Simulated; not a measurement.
# Cd2F2O2H2, a composed functional: a self-consistent calculation at fixed positions

Program: an electronic-structure code (development build), plane waves with its own PAW datasets. The cell is a known structure type with other elements put in, then strained and with its atoms displaced. It was generated, and needn't be a real material.

## Input

Lengths are in Å, energies in eV and positions fractional. Keys for the starting density, mixing and convergence are left out.

```yaml
crystal:
  lattice:
    - [1.664773, 2.89301, 0.069569]
    - [-1.6363, 2.876572, 0.059804]
    - [0.027402, 0.209591, 9.43953]
  atoms:
    - { symbol: Cd, position: [0.359811, 0.317227, 0.995771] }
    - { symbol: Cd, position: [0.629543, 0.683128, 0.500752] }
    - { symbol: F, position: [0.336944, 0.340151, 0.337504] }
    - { symbol: F, position: [0.635162, 0.696014, 0.838759] }
    - { symbol: O, position: [0.0273, 0.985093, 0.096134] }
    - { symbol: O, position: [0.0145, 0.033768, 0.603784] }
    - { symbol: H, position: [0.991025, 0.057419, 0.995524] }
    - { symbol: H, position: [0.012907, 0.984001, 0.506301] }
kpoints:
  mp_grid: { grid: [6, 6, 2], shift: [0.5, 0.5, 0.0] }
magnetization:
  spin_polarized: false
scf:
  occupations: { method: fermi_dirac }
  lower_state_search: "off"
hamiltonian:
  pseudopotentials: { kind: paw }
  xc: { exchange: { b88: 0.74, slater: 0.26 }, correlation: pbe }
basis:
  ecutwfc: 420
```

## Result

- Free energy: -19197.1057 eV per cell, -2399.6382 eV per atom (its zero depends on the PAW datasets)
- Energy extrapolated to zero smearing: -19197.1057 eV per cell
- Valence electrons: 68
- k-points at the start of the run: 36
- Spin: not polarised

Electrons near each atom are the smooth valence density's integral over a sphere (radii in Å: Cd 1.40, F 0.96, O 0.95, H 0.66). The spheres may overlap, only waves up to 11 Å⁻¹ are summed, and the values aren't ionic charges.

| Atom | Electrons |
|---|---|
| Cd 1 | 19.02 |
| Cd 2 | 19.04 |
| F 3 | 6.60 |
| F 4 | 6.62 |
| O 5 | 5.84 |
| O 6 | 5.88 |
| H 7 | 1.16 |
| H 8 | 1.23 |

Long-wave Fourier components of the smooth valence density, as its integral over the cell times exp(-iG·r), in electrons:

| h k l | d, Å | Re | Im |
|---|---|---|---|
| 0 0 1 | 9.432 | 0.21 | 0.85 |
| 0 0 2 | 4.716 | 32.1 | 1.89 |
| 0 0 3 | 3.144 | 0.62 | 1.35 |
| 1 1 0 | 2.882 | -6.30 | -2.01 |
| 1 0 0 | 2.877 | -14.0 | -2.28 |
| 0 1 0 | 2.853 | -5.73 | -0.10 |
| 1 1 1 | 2.792 | 7.57 | 18.7 |
| 1 0 1 | 2.773 | -6.79 | -15.5 |
| 0 1 1 | 2.744 | -6.25 | -16.5 |
| 1 0 -1 | 2.731 | 7.32 | -14.1 |
| 1 1 -1 | 2.723 | -8.73 | 18.9 |
| 0 1 -1 | 2.717 | 7.53 | -18.1 |
| 1 1 2 | 2.510 | -6.55 | -12.6 |
| 1 0 2 | 2.486 | -9.57 | -13.4 |

This state isn't known to be the ground state.
